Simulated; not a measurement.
# YB6N, PBE: a self-consistent calculation at fixed positions

Program: an electronic-structure code (development build), plane waves with its own PAW datasets. The cell is a crystal's, with a point defect. It was generated, and needn't be a real material.

## Input

Lengths are in Å, energies in eV and positions fractional. Keys for the starting density, mixing and convergence are left out.

```yaml
crystal:
  lattice:
    - [4.344631, 0.004698, -0.002197]
    - [0.004698, 4.400766, 0.011512]
    - [-0.002197, 0.011512, 4.380691]
  atoms:
    - { symbol: "Y", position: [0.992085, 0.997436, 0.016315] }
    - { symbol: B, position: [0.205648, 0.520398, 0.489783] }
    - { symbol: B, position: [0.509104, 0.214554, 0.50561] }
    - { symbol: B, position: [0.804351, 0.497302, 0.496139] }
    - { symbol: B, position: [0.509951, 0.780734, 0.501766] }
    - { symbol: B, position: [0.502232, 0.486735, 0.213267] }
    - { symbol: B, position: [0.497444, 0.506114, 0.801785] }
    - { symbol: "N", position: [0.473744, 0.284856, 0.023528] }
kpoints:
  mp_grid: { grid: [4, 4, 4], shift: [0.0, 0.5, 0.0] }
magnetization:
  spin_polarized: false
scf:
  occupations: { method: fermi_dirac }
  lower_state_search: "off"
hamiltonian:
  pseudopotentials: { kind: paw }
  xc: pbe
basis:
  ecutwfc: 420
```

## Result

- Free energy: -5165.7469 eV per cell, -645.7184 eV per atom (its zero depends on the PAW datasets)
- Energy extrapolated to zero smearing: -5165.7138 eV per cell
- Valence electrons: 34
- k-points at the start of the run: 32
- Spin: not polarised

Electrons near each atom are the smooth valence density's integral over a sphere (radii in Å: Y 1.40, B 1.15, N 1.02). The spheres may overlap, only waves up to 11 Å⁻¹ are summed, and the values aren't ionic charges.

| Atom | Electrons |
|---|---|
| Y 1 | 8.67 |
| B 2 | 3.32 |
| B 3 | 3.17 |
| B 4 | 3.34 |
| B 5 | 3.24 |
| B 6 | 4.77 |
| B 7 | 4.05 |
| N 8 | 5.66 |

Long-wave Fourier components of the smooth valence density, as its integral over the cell times exp(-iG·r), in electrons:

| h k l | d, Å | Re | Im |
|---|---|---|---|
| 0 1 0 | 4.401 | -1.14 | -3.83 |
| 0 0 1 | 4.381 | 4.10 | -1.52 |
| 1 0 0 | 4.345 | -3.93 | -0.12 |
| 0 1 1 | 3.113 | 5.68 | -3.79 |
| 0 1 -1 | 3.096 | 6.96 | -3.30 |
| 1 1 0 | 3.095 | 6.97 | 4.01 |
| 1 -1 0 | 3.088 | 7.77 | -3.14 |
| 1 0 -1 | 3.086 | 3.10 | -0.36 |
| 1 0 1 | 3.083 | 2.93 | -0.59 |
| 1 1 1 | 2.531 | 6.28 | 2.65 |
| 1 -1 -1 | 2.529 | 7.50 | -2.00 |
| 1 1 -1 | 2.524 | 5.05 | 3.67 |
| 1 -1 1 | 2.519 | 6.44 | -3.26 |
| 0 2 0 | 2.200 | 2.61 | 1.11 |

This state isn't known to be the ground state.
